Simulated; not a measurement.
# LiMgP, a composed functional: a self-consistent calculation at fixed positions

Program: an electronic-structure code (development build), plane waves with its own PAW datasets. The cell is a known structure type with other elements put in, then strained and with its atoms displaced. It was generated, and needn't be a real material.

## Input

Lengths are in Å, energies in eV and positions fractional. Keys for the starting density, mixing and convergence are left out.

```yaml
crystal:
  lattice:
    - [0.062907, 3.06648, 2.942845]
    - [2.944501, 0.039659, 2.966093]
    - [2.924189, 3.069416, 0.059972]
  atoms:
    - { symbol: Li, position: [0.765683, 0.793866, 0.687786] }
    - { symbol: Mg, position: [0.301805, 0.232502, 0.260726] }
    - { symbol: P, position: [0.997929, 0.07135, 0.969921] }
kpoints:
  mp_grid: { grid: [5, 5, 5], shift: [0.0, 0.5, 0.5] }
magnetization:
  spin_polarized: false
scf:
  occupations: { method: fermi_dirac, width: 0.0188 }
  lower_state_search: "off"
hamiltonian:
  pseudopotentials: { kind: paw }
  xc: { exchange: r2scan, correlation: pbe }
basis:
  ecutwfc: 500
```

## Result

- Free energy: -2893.4056 eV per cell, -964.4685 eV per atom (its zero depends on the PAW datasets)
- Energy extrapolated to zero smearing: -2893.4056 eV per cell
- Valence electrons: 18
- k-points at the start of the run: 63
- Spin: not polarised

Electrons near each atom are the smooth valence density's integral over a sphere (radii in Å: Li 1.40, Mg 1.40, P 1.39). The spheres may overlap, only waves up to 11 Å⁻¹ are summed, and the values aren't ionic charges.

| Atom | Electrons |
|---|---|
| Li 1 | 2.92 |
| Mg 2 | 9.13 |
| P 3 | 4.73 |

Long-wave Fourier components of the smooth valence density, as the integral over the cell of the density times exp(-iG·r), in electrons:

| h k l | d, Å | Re | Im |
|---|---|---|---|
| 1 1 1 | 3.477 | 4.60 | 4.59 |
| 0 1 0 | 3.417 | 3.56 | -6.58 |
| 0 0 1 | 3.382 | 1.11 | -5.12 |
| 1 0 0 | 3.378 | 0.22 | -5.01 |
| 1 0 1 | 3.048 | -6.45 | 2.61 |
| 1 1 0 | 2.923 | -6.95 | 1.43 |
| 0 1 1 | 2.902 | -7.13 | -0.96 |
| 2 1 1 | 2.123 | 6.82 | -3.62 |
| 1 1 2 | 2.116 | 7.39 | -1.45 |
| 0 1 -1 | 2.097 | 7.33 | -0.09 |
| 1 2 1 | 2.089 | 7.65 | -1.66 |
| 1 -1 0 | 2.087 | 7.19 | -2.08 |
| 1 0 -1 | 2.031 | 7.15 | -2.22 |
| 2 1 2 | 1.841 | -3.88 | -2.83 |

This state isn't known to be the ground state.
